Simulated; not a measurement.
# OH2, r2SCAN: a self-consistent calculation at fixed positions

Program: an electronic-structure code (development build), plane waves with its own PAW datasets. The system is an isolated atom, molecule or cluster in a periodic box.

## Input

Lengths are in Å, energies in eV and positions fractional. Keys for the starting density, mixing and convergence are left out.

```yaml
crystal:
  lattice:
    - [7.99807, 0.0, 0.0]
    - [0.0, 8.942109, 0.0]
    - [0.0, 0.0, 7.838279]
  atoms:
    - { symbol: O, position: [0.533228096, 0.50196186, 0.4762875] }
    - { symbol: H, position: [0.466771904, 0.58250629, 0.510208471] }
    - { symbol: H, position: [0.482062217, 0.41749371, 0.5237125] }
kpoints:
  mp_grid: { grid: [1, 1, 1], shift: [0.0, 0.0, 0.0] }
magnetization:
  spin_polarized: false
scf:
  occupations: { method: fermi_dirac, width: 0.0576 }
  lower_state_search: "off"
hamiltonian:
  pseudopotentials: { kind: paw }
  xc: r2scan
basis:
  ecutwfc: 500
```

## Result

- Free energy: -600.3407 eV per cell, -200.1136 eV per atom (its zero depends on the PAW datasets)
- Energy extrapolated to zero smearing: -600.3407 eV per cell
- Valence electrons: 8
- k-points at the start of the run: 1
- Spin: not polarised

Electrons near each atom are the smooth valence density's integral over a sphere (radii in Å: O 0.95, H 0.66). The spheres may overlap, only waves up to 11 Å⁻¹ are summed, and the values aren't ionic charges.

| Atom | Electrons |
|---|---|
| O 1 | 6.05 |
| H 2 | 1.15 |
| H 3 | 1.14 |

Long-wave Fourier components of the smooth valence density, as its integral over the cell times exp(-iG·r), in electrons:

| h k l | d, Å | Re | Im |
|---|---|---|---|
| 0 1 0 | 8.942 | -7.52 | 0.08 |
| 1 0 0 | 7.998 | -7.41 | 1.10 |
| 0 0 1 | 7.838 | -7.45 | -0.80 |
| 1 1 0 | 5.961 | 6.97 | -1.15 |
| 1 -1 0 | 5.961 | 6.96 | -1.01 |
| 0 1 1 | 5.894 | 7.04 | 0.70 |
| 0 1 -1 | 5.894 | 6.99 | -0.85 |
| 1 0 1 | 5.598 | 7.08 | -0.29 |
| 1 0 -1 | 5.598 | 6.74 | -1.77 |
| 1 1 1 | 4.745 | -6.70 | 0.35 |
| 1 1 -1 | 4.745 | -6.32 | 1.79 |
| 1 -1 1 | 4.745 | -6.64 | 0.22 |
| 1 -1 -1 | 4.745 | -6.36 | 1.66 |
| 0 2 0 | 4.471 | 6.28 | -0.14 |

This state isn't known to be the ground state.
